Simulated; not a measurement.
# Al2SnSiNa2, r2SCAN: a self-consistent calculation at fixed positions

Program: an electronic-structure code (development build), plane waves with its own PAW datasets. The cell is a crystal's, with a point defect. It was generated, and needn't be a real material.

## Input

Lengths are in Å, energies in eV and positions fractional. Keys for the starting density, mixing and convergence are left out.

```yaml
crystal:
  lattice:
    - [4.257777, 0.017705, -0.015091]
    - [0.017705, 4.146121, -0.055173]
    - [-0.026929, -0.098458, 7.566485]
  atoms:
    - { symbol: Al, position: [0.757783, 0.249152, 0.000406] }
    - { symbol: Al, position: [0.250401, 0.755643, 0.004185] }
    - { symbol: Sn, position: [0.253497, 0.238158, 0.227619] }
    - { symbol: Si, position: [0.748935, 0.75727, 0.771175] }
    - { symbol: Na, position: [0.232934, 0.242976, 0.625173] }
    - { symbol: Na, position: [0.760236, 0.737313, 0.380394] }
kpoints:
  mp_grid: { grid: [4, 4, 3], shift: [0.5, 0.5, 0.0] }
magnetization:
  spin_polarized: false
scf:
  occupations: { method: fermi_dirac }
  lower_state_search: "off"
hamiltonian:
  pseudopotentials: { kind: paw }
  xc: r2scan
basis:
  ecutwfc: 500
```

## Result

- Free energy: -10736.3618 eV per cell, -1789.3936 eV per atom (its zero depends on the PAW datasets)
- Energy extrapolated to zero smearing: -10736.3572 eV per cell
- Valence electrons: 42
- k-points at the start of the run: 24
- Spin: not polarised

Electrons near each atom are the smooth valence density's integral over a sphere (radii in Å: Al 1.40, Sn 1.40, Si 1.40, Na 1.40). The spheres may overlap, only waves up to 11 Å⁻¹ are summed, and the values aren't ionic charges.

| Atom | Electrons |
|---|---|
| Al 1 | 2.02 |
| Al 2 | 2.04 |
| Sn 3 | 12.53 |
| Si 4 | 3.17 |
| Na 5 | 8.26 |
| Na 6 | 8.28 |

Long-wave Fourier components of the smooth valence density, as its integral over the cell times exp(-iG·r), in electrons:

| h k l | d, Å | Re | Im |
|---|---|---|---|
| 0 0 1 | 7.564 | -5.17 | -9.10 |
| 1 0 0 | 4.258 | 1.10 | -8.25 |
| 0 1 0 | 4.145 | 0.64 | -8.20 |
| 0 0 2 | 3.782 | -8.79 | -2.29 |
| 1 0 -1 | 3.721 | 0.66 | -1.72 |
| 1 0 1 | 3.699 | -2.34 | -0.86 |
| 0 1 -1 | 3.676 | 1.69 | -1.24 |
| 0 1 1 | 3.595 | -0.82 | -1.24 |
| 1 1 0 | 2.982 | -21.5 | -1.53 |
| 1 -1 0 | 2.958 | 21.3 | -1.25 |
| 1 0 -2 | 2.837 | 15.6 | 7.31 |
| 0 1 -2 | 2.831 | 14.7 | 8.01 |
| 1 0 2 | 2.818 | -15.1 | 6.81 |
| 1 1 -1 | 2.797 | 8.57 | -5.95 |

This state isn't known to be the ground state.
